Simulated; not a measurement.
# K3P3V3, r2SCAN: a self-consistent calculation at fixed positions

Program: an electronic-structure code (development build), plane waves with its own PAW datasets. The cell is a known structure type with other elements put in, at an estimated volume. It was generated, and needn't be a real material.

## Input

Lengths are in Å, energies in eV and positions fractional. Keys for the starting density, mixing and convergence are left out.

```yaml
crystal:
  lattice:
    - [3.820529, 6.617349, 0.0]
    - [-3.820529, 6.617349, 0.0]
    - [0.0, 0.0, 4.499948]
  atoms:
    - { symbol: K, position: [0.58525, 0.41475, 0.5] }
    - { symbol: K, position: [0.41475, 0.0, 0.5] }
    - { symbol: K, position: [0.0, 0.58525, 0.5] }
    - { symbol: P, position: [0.33333, 0.33334, 0.0] }
    - { symbol: P, position: [0.66667, 0.66666, 0.0] }
    - { symbol: V, position: [0.238, 0.762, 0.0] }
    - { symbol: V, position: [0.762, 0.0, 0.0] }
    - { symbol: V, position: [0.0, 0.238, 0.0] }
    - { symbol: P, position: [0.0, 0.0, 0.5] }
kpoints:
  mp_grid: { grid: [3, 3, 4], shift: [0.0, 0.0, 0.0] }
magnetization:
  spin_polarized: false
scf:
  occupations: { method: tetrahedron }
  lower_state_search: "off"
hamiltonian:
  pseudopotentials: { kind: paw }
  xc: r2scan
basis:
  ecutwfc: 500
```

## Result

- Free energy: -15650.6101 eV per cell, -1738.9567 eV per atom (its zero depends on the PAW datasets)
- Valence electrons: 81
- k-points at the start of the run: 9
- Spin: not polarised

Electrons near each atom are the smooth valence density's integral over a sphere (radii in Å: K 1.40, P 1.39, V 1.40). The spheres may overlap, only waves up to 11 Å⁻¹ are summed, and the values aren't ionic charges.

| Atom | Electrons |
|---|---|
| K 1 | 7.91 |
| K 2 | 7.91 |
| K 3 | 7.91 |
| P 4 | 4.25 |
| P 5 | 4.25 |
| V 6 | 11.54 |
| V 7 | 11.54 |
| V 8 | 11.54 |
| P 9 | 4.26 |

Long-wave Fourier components of the smooth valence density, as its integral over the cell times exp(-iG·r), in electrons:

| h k l | d, Å | Re | Im |
|---|---|---|---|
| 0 1 0 | 6.617 | 7.75 | 0.00 |
| 1 0 0 | 6.617 | 7.75 | 0.00 |
| 1 1 0 | 6.617 | 7.75 | 0.00 |
| 0 0 1 | 4.500 | 14.4 | 0.00 |
| 1 2 0 | 3.821 | -7.08 | 5.83 |
| 1 -1 0 | 3.821 | -7.08 | 5.83 |
| 2 1 0 | 3.821 | -7.08 | -5.83 |
| 0 1 1 | 3.721 | 9.99 | 0.00 |
| 0 1 -1 | 3.721 | 9.99 | 0.00 |
| 1 0 1 | 3.721 | 9.99 | 0.00 |
| 1 0 -1 | 3.721 | 9.99 | 0.00 |
| 1 1 1 | 3.721 | 9.99 | 0.00 |
| 1 1 -1 | 3.721 | 9.99 | 0.00 |
| 0 2 0 | 3.309 | 2.07 | 0.00 |

This state isn't known to be the ground state.
